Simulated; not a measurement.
# Ir3S8, PBE: a self-consistent calculation at fixed positions

Program: an electronic-structure code (development build), plane waves with its own PAW datasets. The cell is a crystal's, with a point defect. It was generated, and needn't be a real material.

## Input

Lengths are in Å, energies in eV and positions fractional. Keys for the starting density, mixing and convergence are left out.

```yaml
crystal:
  lattice:
    - [6.701518, -0.085603, 0.151123]
    - [-3.424894, 5.928979, -0.081133]
    - [0.150539, -1.967412, 5.740845]
  atoms:
    - { symbol: Ir, position: [0.99556, 0.502777, 0.031128] }
    - { symbol: Ir, position: [0.501529, 0.006502, 0.995136] }
    - { symbol: Ir, position: [0.498285, 0.496415, 0.018393] }
    - { symbol: S, position: [0.109824, 0.26057, 0.79907] }
    - { symbol: S, position: [0.116534, 0.751326, 0.78194] }
    - { symbol: S, position: [0.590791, 0.216073, 0.759041] }
    - { symbol: S, position: [0.653368, 0.796265, 0.792441] }
    - { symbol: S, position: [0.368758, 0.252527, 0.226084] }
    - { symbol: S, position: [0.378483, 0.745716, 0.237401] }
    - { symbol: S, position: [0.876238, 0.257934, 0.244194] }
    - { symbol: S, position: [0.881467, 0.748454, 0.214556] }
kpoints:
  mp_grid: { grid: [3, 3, 3], shift: [0.0, 0.0, 0.5] }
magnetization:
  spin_polarized: false
scf:
  occupations: { method: fermi_dirac, width: 0.0491 }
  lower_state_search: "off"
hamiltonian:
  pseudopotentials: { kind: paw }
  xc: pbe
basis:
  ecutwfc: 420
```

## Result

- Free energy: -43021.2211 eV per cell, -3911.0201 eV per atom (its zero depends on the PAW datasets)
- Energy extrapolated to zero smearing: -43021.1845 eV per cell
- Valence electrons: 99
- k-points at the start of the run: 14
- Spin: not polarised

Electrons near each atom are the smooth valence density's integral over a sphere (radii in Å: Ir 1.40, S 1.32). The spheres may overlap, only waves up to 11 Å⁻¹ are summed, and the values aren't ionic charges.

| Atom | Electrons |
|---|---|
| Ir 1 | 16.42 |
| Ir 2 | 16.40 |
| Ir 3 | 16.28 |
| S 4 | 5.31 |
| S 5 | 5.20 |
| S 6 | 5.48 |
| S 7 | 5.29 |
| S 8 | 5.41 |
| S 9 | 5.46 |
| S 10 | 5.33 |
| S 11 | 5.44 |

Long-wave Fourier components of the smooth valence density, as its integral over the cell times exp(-iG·r), in electrons:

| h k l | d, Å | Re | Im |
|---|---|---|---|
| 1 -1 0 | 5.762 | -15.1 | -0.56 |
| 0 0 1 | 5.735 | 49.0 | -4.29 |
| 1 0 0 | 5.713 | -13.6 | 0.40 |
| 0 1 0 | 5.566 | -12.7 | -0.74 |
| 0 1 -1 | 4.859 | -12.9 | -6.66 |
| 1 -1 1 | 4.562 | -11.9 | -0.94 |
| 1 0 -1 | 4.336 | -11.8 | 1.34 |
| 1 0 1 | 3.810 | -11.7 | -1.12 |
| 1 -1 -1 | 3.701 | -10.0 | -0.69 |
| 0 1 1 | 3.471 | -10.7 | 5.70 |
| 2 -1 0 | 3.348 | -10.9 | -0.14 |
| 1 -2 1 | 3.301 | -11.0 | -0.99 |
| 1 -2 0 | 3.259 | -10.8 | 0.16 |
| 1 1 0 | 3.232 | -12.3 | 2.53 |

This state isn't known to be the ground state.
